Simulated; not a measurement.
# Ba2O4ClSb2, PBE: a self-consistent calculation at fixed positions

Program: an electronic-structure code (development build), plane waves with its own PAW datasets. The cell is a crystal's, with a point defect. It was generated, and needn't be a real material.

## Input

Lengths are in Å, energies in eV and positions fractional. Keys for the starting density, mixing and convergence are left out.

```yaml
crystal:
  lattice:
    - [5.721424, 0.029286, 0.027847]
    - [2.828685, -6.439174, -0.00983]
    - [-0.026252, -0.020476, -5.356681]
  atoms:
    - { symbol: Ba, position: [0.867092, 0.285632, 0.744837] }
    - { symbol: Ba, position: [0.130922, 0.734229, 0.270287] }
    - { symbol: O, position: [0.300757, 0.978814, 0.9962] }
    - { symbol: O, position: [0.688671, 0.991763, 0.47107] }
    - { symbol: O, position: [0.734705, 0.001297, 0.990648] }
    - { symbol: O, position: [0.311041, 0.00177, 0.514693] }
    - { symbol: Cl, position: [0.272585, 0.522137, 0.736372] }
    - { symbol: Sb, position: [0.583021, 0.861166, 0.727298] }
    - { symbol: Sb, position: [0.442371, 0.131914, 0.27201] }
kpoints:
  mp_grid: { grid: [4, 3, 4], shift: [0.5, 0.0, 0.0] }
magnetization:
  spin_polarized: false
scf:
  occupations: { method: fermi_dirac }
  lower_state_search: "off"
hamiltonian:
  pseudopotentials: { kind: paw }
  xc: pbe
basis:
  ecutwfc: 420
```

## Result

- Free energy: -28220.9258 eV per cell, -3135.6584 eV per atom (its zero depends on the PAW datasets)
- Energy extrapolated to zero smearing: -28220.8814 eV per cell
- Valence electrons: 81
- k-points at the start of the run: 24
- Spin: not polarised

Electrons near each atom are the smooth valence density's integral over a sphere (radii in Å: Ba 1.40, O 0.95, Cl 1.28, Sb 1.40). The spheres may overlap, only waves up to 11 Å⁻¹ are summed, and the values aren't ionic charges.

| Atom | Electrons |
|---|---|
| Ba 1 | 7.34 |
| Ba 2 | 7.39 |
| O 3 | 5.67 |
| O 4 | 6.06 |
| O 5 | 5.68 |
| O 6 | 5.93 |
| Cl 7 | 6.27 |
| Sb 8 | 13.89 |
| Sb 9 | 14.10 |

Long-wave Fourier components of the smooth valence density, as its integral over the cell times exp(-iG·r), in electrons:

| h k l | d, Å | Re | Im |
|---|---|---|---|
| 0 1 0 | 6.453 | 31.3 | 2.31 |
| 0 0 1 | 5.356 | -4.73 | 5.62 |
| 1 0 0 | 5.250 | -20.0 | -3.58 |
| 1 1 0 | 5.211 | -18.3 | 6.19 |
| 0 1 1 | 4.137 | -7.68 | -6.12 |
| 0 1 -1 | 4.107 | 5.19 | 5.65 |
| 1 0 -1 | 3.772 | 14.1 | 0.66 |
| 1 1 -1 | 3.746 | -7.74 | -1.14 |
| 1 0 1 | 3.727 | -6.45 | 0.91 |
| 1 1 1 | 3.724 | 17.1 | -0.08 |
| 1 -1 0 | 3.455 | -18.1 | 4.71 |
| 1 2 0 | 3.422 | -19.5 | -2.90 |
| 0 2 0 | 3.227 | 12.5 | 1.30 |
| 1 -1 -1 | 2.919 | 24.1 | -1.31 |

This state isn't known to be the ground state.
